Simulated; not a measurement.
# NiCl6Pt, a composed functional: a self-consistent calculation at fixed positions

Program: an electronic-structure code (development build), plane waves with its own PAW datasets. The cell is a known structure type with other elements put in, at an estimated volume. It was generated, and needn't be a real material.

## Input

Lengths are in Å, energies in eV and positions fractional. Keys for the starting density, mixing and convergence are left out.

```yaml
crystal:
  lattice:
    - [6.294477, 0.0, 0.0]
    - [-3.147239, 5.451183, 0.0]
    - [-3.147239, 1.817061, 5.822072]
  atoms:
    - { symbol: Ni, position: [0.5, 0.5, 0.5] }
    - { symbol: Cl, position: [0.242, 0.118, 0.751] }
    - { symbol: Cl, position: [0.882, 0.373, 0.751] }
    - { symbol: Cl, position: [0.627, 0.758, 0.751] }
    - { symbol: Cl, position: [0.758, 0.882, 0.249] }
    - { symbol: Cl, position: [0.118, 0.627, 0.249] }
    - { symbol: Cl, position: [0.373, 0.242, 0.249] }
    - { symbol: Pt, position: [0.0, 0.0, 0.0] }
kpoints:
  mp_grid: { grid: [2, 2, 2], shift: [0, 0, 0] }
magnetization:
  spin_polarized: false
scf:
  occupations: { method: fermi_dirac }
hamiltonian:
  pseudopotentials: { kind: paw }
  xc:
    exchange: pbe
    correlation: pbe
    exx: { coeff: 0.38, omega: 0.164 }
basis:
  ecutwfc: 420
```

## Result

The hybrid ran on the mesh above. Its free energy and density were then corrected to a 4×4×3 mesh, by adding the change that a PBE run showed between the two meshes.

- Free energy: -24847.6712 eV per cell, -3105.9589 eV per atom (its zero depends on the PAW datasets)
- Valence electrons: 78
- k-points at the start of the run: 4
- Spin: not polarised

Electrons near each atom are the smooth valence density's integral over a sphere (radii in Å: Ni 1.38, Cl 1.28, Pt 1.40). The spheres may overlap, only waves up to 11 Å⁻¹ are summed, and the values aren't ionic charges.

| Atom | Electrons |
|---|---|
| Ni 1 | 16.99 |
| Cl 2 | 6.16 |
| Cl 3 | 6.16 |
| Cl 4 | 6.16 |
| Cl 5 | 6.16 |
| Cl 6 | 6.16 |
| Cl 7 | 6.16 |
| Pt 8 | 16.78 |

Long-wave Fourier components of the smooth valence density, as its integral over the cell times exp(-iG·r), in electrons:

| h k l | d, Å | Re | Im |
|---|---|---|---|
| 0 0 1 | 5.822 | -0.75 | 0.00 |
| 0 1 0 | 5.204 | -0.23 | 0.00 |
| 1 0 0 | 5.204 | -0.23 | 0.00 |
| 1 -1 -1 | 5.204 | -0.23 | 0.00 |
| 0 1 1 | 4.624 | 33.6 | 0.00 |
| 1 0 -1 | 4.624 | 33.6 | 0.00 |
| 1 -1 0 | 4.624 | 33.6 | 0.00 |
| 1 -1 -2 | 3.408 | 22.6 | 0.00 |
| 0 1 -1 | 3.408 | 22.6 | 0.00 |
| 1 0 1 | 3.408 | 22.6 | 0.00 |
| 1 -2 -1 | 3.147 | 14.5 | 0.00 |
| 2 -1 -1 | 3.147 | 14.5 | 0.00 |
| 1 1 0 | 3.147 | 14.5 | 0.00 |
| 0 1 2 | 2.941 | -3.44 | 0.00 |

This state isn't known to be the ground state.
